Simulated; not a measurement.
# Ca2Mo2O8, r2SCAN: a self-consistent calculation at fixed positions

Program: an electronic-structure code (development build), plane waves with its own PAW datasets. The cell matches entry 9009632 of the Crystallography Open Database, at 0.994 times its volume per atom.

## Input

Lengths are in Å, energies in eV and positions fractional. Keys for the starting density, mixing and convergence are left out.

```yaml
crystal:
  lattice:
    - [0.0, 5.211749, 0.0]
    - [5.211749, 0.0, 0.0]
    - [2.605874, 2.605874, -5.701286]
  atoms:
    - { symbol: Ca, position: [0.875, 0.625, 0.75] }
    - { symbol: Ca, position: [0.125, 0.375, 0.25] }
    - { symbol: Mo, position: [0.375, 0.125, 0.75] }
    - { symbol: Mo, position: [0.625, 0.875, 0.25] }
    - { symbol: O, position: [0.2158, 0.3579, 0.5822] }
    - { symbol: O, position: [0.8579, 0.202, 0.0822] }
    - { symbol: O, position: [0.702, 0.0599, 0.5822] }
    - { symbol: O, position: [0.5599, 0.7158, 0.0822] }
    - { symbol: O, position: [0.7842, 0.6421, 0.4178] }
    - { symbol: O, position: [0.1421, 0.798, 0.9178] }
    - { symbol: O, position: [0.298, 0.9401, 0.4178] }
    - { symbol: O, position: [0.4401, 0.2842, 0.9178] }
kpoints:
  mp_grid: { grid: [4, 4, 3], shift: [0.5, 0.5, 0.5] }
magnetization:
  spin_polarized: false
scf:
  occupations: { method: fermi_dirac, width: 0.1302 }
  lower_state_search: "off"
hamiltonian:
  pseudopotentials: { kind: paw }
  xc: r2scan
basis:
  ecutwfc: 500
```

## Result

- Free energy: -18139.4503 eV per cell, -1511.6209 eV per atom (its zero depends on the PAW datasets)
- Energy extrapolated to zero smearing: -18139.4503 eV per cell
- Valence electrons: 96
- k-points at the start of the run: 24
- Spin: not polarised

Electrons near each atom are the smooth valence density's integral over a sphere (radii in Å: Ca 1.40, Mo 1.40, O 0.95). The spheres may overlap, only waves up to 11 Å⁻¹ are summed, and the values aren't ionic charges.

| Atom | Electrons |
|---|---|
| Ca 1 | 8.45 |
| Ca 2 | 8.45 |
| Mo 3 | 14.39 |
| Mo 4 | 14.39 |
| O 5 | 5.80 |
| O 6 | 5.80 |
| O 7 | 5.80 |
| O 8 | 5.80 |
| O 9 | 5.80 |
| O 10 | 5.80 |
| O 11 | 5.80 |
| O 12 | 5.80 |

Long-wave Fourier components of the smooth valence density, as its integral over the cell times exp(-iG·r), in electrons:

| h k l | d, Å | Re | Im |
|---|---|---|---|
| 0 1 0 | 4.740 | 8.31 | 0.00 |
| 1 0 0 | 4.740 | -8.31 | 0.00 |
| 0 1 1 | 4.740 | 8.31 | 0.00 |
| 1 0 1 | 4.740 | 8.31 | 0.00 |
| 1 1 2 | 3.095 | 27.3 | 0.00 |
| 1 -1 1 | 3.095 | 27.3 | 0.00 |
| 1 -1 -1 | 3.095 | -27.3 | 0.00 |
| 1 1 0 | 3.095 | -27.3 | 0.00 |
| 0 1 2 | 3.071 | -9.78 | 0.00 |
| 0 1 -1 | 3.071 | -9.78 | 0.00 |
| 1 0 2 | 3.071 | 9.78 | 0.00 |
| 1 0 -1 | 3.071 | -9.78 | 0.00 |
| 0 0 2 | 2.851 | -7.17 | 0.00 |
| 0 2 1 | 2.606 | 1.75 | 0.00 |

This state isn't known to be the ground state.
